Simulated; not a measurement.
# W2Fe2, PBE: a self-consistent calculation at fixed positions

Program: an electronic-structure code (development build), plane waves with its own PAW datasets. The cell is a known structure type with other elements put in, then strained and with its atoms displaced. It was generated, and needn't be a real material.

## Input

Lengths are in Å, energies in eV and positions fractional. Keys for the starting density, mixing and convergence are left out.

```yaml
crystal:
  lattice:
    - [4.442541, 0.089544, -0.00665]
    - [0.108294, 5.518682, -0.034635]
    - [0.019911, -0.029564, 4.716437]
  atoms:
    - { symbol: W, position: [0.987231, 0.18948, 0.224893] }
    - { symbol: W, position: [0.006871, 0.821857, 0.740482] }
    - { symbol: Fe, position: [0.499531, 0.682683, 0.278526] }
    - { symbol: Fe, position: [0.542604, 0.317548, 0.757805] }
kpoints:
  mp_grid: { grid: [4, 3, 4], shift: [0.5, 0.0, 0.5] }
magnetization:
  spin_polarized: false
scf:
  occupations: { method: fermi_dirac }
  lower_state_search: "off"
hamiltonian:
  pseudopotentials: { kind: paw }
  xc: pbe
basis:
  ecutwfc: 420
```

## Result

- Free energy: -29715.7444 eV per cell, -7428.9361 eV per atom (its zero depends on the PAW datasets)
- Energy extrapolated to zero smearing: -29715.4725 eV per cell
- Valence electrons: 60
- k-points at the start of the run: 24
- Spin: not polarised

Electrons near each atom are the smooth valence density's integral over a sphere (radii in Å: W 1.40, Fe 1.40). The spheres may overlap, only waves up to 11 Å⁻¹ are summed, and the values aren't ionic charges.

| Atom | Electrons |
|---|---|
| W 1 | 11.68 |
| W 2 | 11.68 |
| Fe 3 | 14.85 |
| Fe 4 | 14.87 |

Long-wave Fourier components of the smooth valence density, as its integral over the cell times exp(-iG·r), in electrons:

| h k l | d, Å | Re | Im |
|---|---|---|---|
| 0 1 0 | 5.515 | -2.58 | -0.32 |
| 0 0 1 | 4.716 | -0.75 | 0.32 |
| 1 0 0 | 4.440 | -6.39 | 3.94 |
| 0 1 -1 | 3.607 | -6.00 | -4.88 |
| 0 1 1 | 3.562 | 7.96 | -3.83 |
| 1 1 0 | 3.528 | 20.9 | -1.88 |
| 1 -1 0 | 3.393 | 12.6 | -0.60 |
| 1 0 1 | 3.238 | 0.11 | 0.63 |
| 1 0 -1 | 3.228 | 4.55 | -0.06 |
| 1 1 -1 | 2.833 | 29.8 | -1.84 |
| 1 1 1 | 2.817 | -30.0 | 3.66 |
| 1 -1 1 | 2.768 | 31.8 | -2.94 |
| 0 2 0 | 2.757 | -22.8 | 0.63 |
| 1 -1 -1 | 2.741 | -32.6 | 0.99 |

This state isn't known to be the ground state.
